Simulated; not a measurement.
# NiB15N16, PBE +U: a self-consistent calculation at fixed positions

Program: an electronic-structure code (development build), plane waves with its own PAW datasets. The cell is a crystal's, with a point defect. It was generated, and needn't be a real material.

## Input

Lengths are in Å, energies in eV and positions fractional. Keys for the starting density, mixing and convergence are left out.

```yaml
crystal:
  lattice:
    - [-3.61966079, 3.61966079, 3.61966079]
    - [3.61966079, -3.61966079, 3.61966079]
    - [3.61966079, 3.61966079, -3.61966079]
  atoms:
    - { symbol: Ni, position: [0.0, 0.0, 0.0], spin: 3.0 }
    - { symbol: B, position: [0.0, 0.25, 0.75] }
    - { symbol: B, position: [0.0, 0.5, 0.5] }
    - { symbol: B, position: [0.0, 0.75, 0.25] }
    - { symbol: B, position: [0.25, 0.0, 0.75] }
    - { symbol: B, position: [0.25, 0.25, 0.5] }
    - { symbol: B, position: [0.25, 0.5, 0.25] }
    - { symbol: B, position: [0.25, 0.75, 0.0] }
    - { symbol: B, position: [0.5, 0.0, 0.5] }
    - { symbol: B, position: [0.5, 0.25, 0.25] }
    - { symbol: B, position: [0.5, 0.5, 0.0] }
    - { symbol: B, position: [0.5, 0.75, 0.75] }
    - { symbol: B, position: [0.75, 0.0, 0.25] }
    - { symbol: B, position: [0.75, 0.25, 0.0] }
    - { symbol: B, position: [0.75, 0.5, 0.75] }
    - { symbol: B, position: [0.75, 0.75, 0.5] }
    - { symbol: "N", position: [0.25, 0.25, 0.25] }
    - { symbol: "N", position: [0.25, 0.5, 0.0] }
    - { symbol: "N", position: [0.25, 0.75, 0.75] }
    - { symbol: "N", position: [0.25, 0.0, 0.5] }
    - { symbol: "N", position: [0.5, 0.25, 0.0] }
    - { symbol: "N", position: [0.5, 0.5, 0.75] }
    - { symbol: "N", position: [0.5, 0.75, 0.5] }
    - { symbol: "N", position: [0.5, 0.0, 0.25] }
    - { symbol: "N", position: [0.75, 0.25, 0.75] }
    - { symbol: "N", position: [0.75, 0.5, 0.5] }
    - { symbol: "N", position: [0.75, 0.75, 0.25] }
    - { symbol: "N", position: [0.75, 0.0, 0.0] }
    - { symbol: "N", position: [0.0, 0.25, 0.5] }
    - { symbol: "N", position: [0.0, 0.5, 0.25] }
    - { symbol: "N", position: [0.0, 0.75, 0.0] }
    - { symbol: "N", position: [0.0, 0.0, 0.75] }
kpoints:
  mp_grid: { grid: [4, 4, 4], shift: [0.0, 0.0, 0.0] }
magnetization:
  spin_polarized: true
scf:
  occupations: { method: fermi_dirac }
hamiltonian:
  pseudopotentials: { kind: paw }
  xc: pbe
  hubbard:
    projectors: all-electron-ortho-atomic
    sites: [{ species: Ni, l: d, u_eff: 5.88 }]
basis:
  ecutwfc: 420
```

## Result

- Free energy: -14345.0769 eV per cell, -448.2837 eV per atom (its zero depends on the PAW datasets)
- Energy extrapolated to zero smearing: -14345.0764 eV per cell
- Valence electrons: 143
- k-points at the start of the run: 8
- Spin: collinear
- Total spin moment of the cell: about 3.0 μB

Electrons near each atom are the smooth valence density's integral over a sphere (radii in Å: Ni 1.38, B 1.15, N 1.02). The spheres may overlap, only waves up to 11 Å⁻¹ are summed, and the values aren't ionic charges. The spin moments are the program's own, from other spheres that don't overlap.

| Atom | Electrons | Spin moment, μB |
|---|---|---|
| Ni 1 | 22.02 | 1.32 |
| B 2 | 4.27 | 0.01 |
| B 3 | 4.28 | 0.00 |
| B 4 | 4.27 | 0.01 |
| B 5 | 4.27 | 0.01 |
| B 6 | 4.27 | 0.01 |
| B 7 | 4.27 | 0.01 |
| B 8 | 4.27 | 0.01 |
| B 9 | 4.28 | 0.00 |
| B 10 | 4.27 | 0.01 |
| B 11 | 4.28 | 0.00 |
| B 12 | 4.27 | 0.01 |
| B 13 | 4.27 | 0.01 |
| B 14 | 4.27 | 0.01 |
| B 15 | 4.27 | 0.01 |
| B 16 | 4.27 | 0.01 |
| N 17 | 5.76 | 0.15 |
| N 18 | 5.49 | 0.01 |
| N 19 | 5.49 | 0.01 |
| N 20 | 5.49 | 0.01 |
| N 21 | 5.49 | 0.01 |
| N 22 | 5.49 | 0.01 |
| N 23 | 5.49 | 0.01 |
| N 24 | 5.49 | 0.01 |
| N 25 | 5.49 | 0.01 |
| N 26 | 5.49 | 0.01 |
| N 27 | 5.49 | 0.01 |
| N 28 | 5.76 | 0.15 |
| N 29 | 5.49 | 0.01 |
| N 30 | 5.49 | 0.01 |
| N 31 | 5.76 | 0.15 |
| N 32 | 5.76 | 0.15 |

Eigenvalues of the Hubbard occupation matrices (spin up; spin down):

- Ni 1 3d: 0.97 0.97 0.97 0.98 0.98; 0.49 0.49 0.49 0.98 0.98

Long-wave Fourier components of the smooth valence density, as its integral over the cell times exp(-iG·r), in electrons:

| h k l | d, Å | Re | Im |
|---|---|---|---|
| 0 0 1 | 5.119 | 13.9 | 0.00 |
| 0 1 0 | 5.119 | 13.9 | 0.00 |
| 0 1 -1 | 5.119 | 13.9 | 0.00 |
| 1 0 0 | 5.119 | 13.9 | 0.00 |
| 1 0 -1 | 5.119 | 13.9 | 0.00 |
| 1 -1 0 | 5.119 | 13.9 | 0.00 |
| 1 1 -1 | 3.620 | 12.9 | 0.00 |
| 1 -1 1 | 3.620 | 12.9 | 0.00 |
| 1 -1 -1 | 3.620 | 12.9 | 0.00 |
| 0 1 1 | 2.955 | 12.1 | 0.04 |
| 0 1 -2 | 2.955 | 12.1 | 0.04 |
| 0 2 -1 | 2.955 | 12.1 | -0.04 |
| 1 0 1 | 2.955 | 12.1 | 0.04 |
| 1 0 -2 | 2.955 | 12.1 | 0.04 |

This state isn't known to be the ground state.
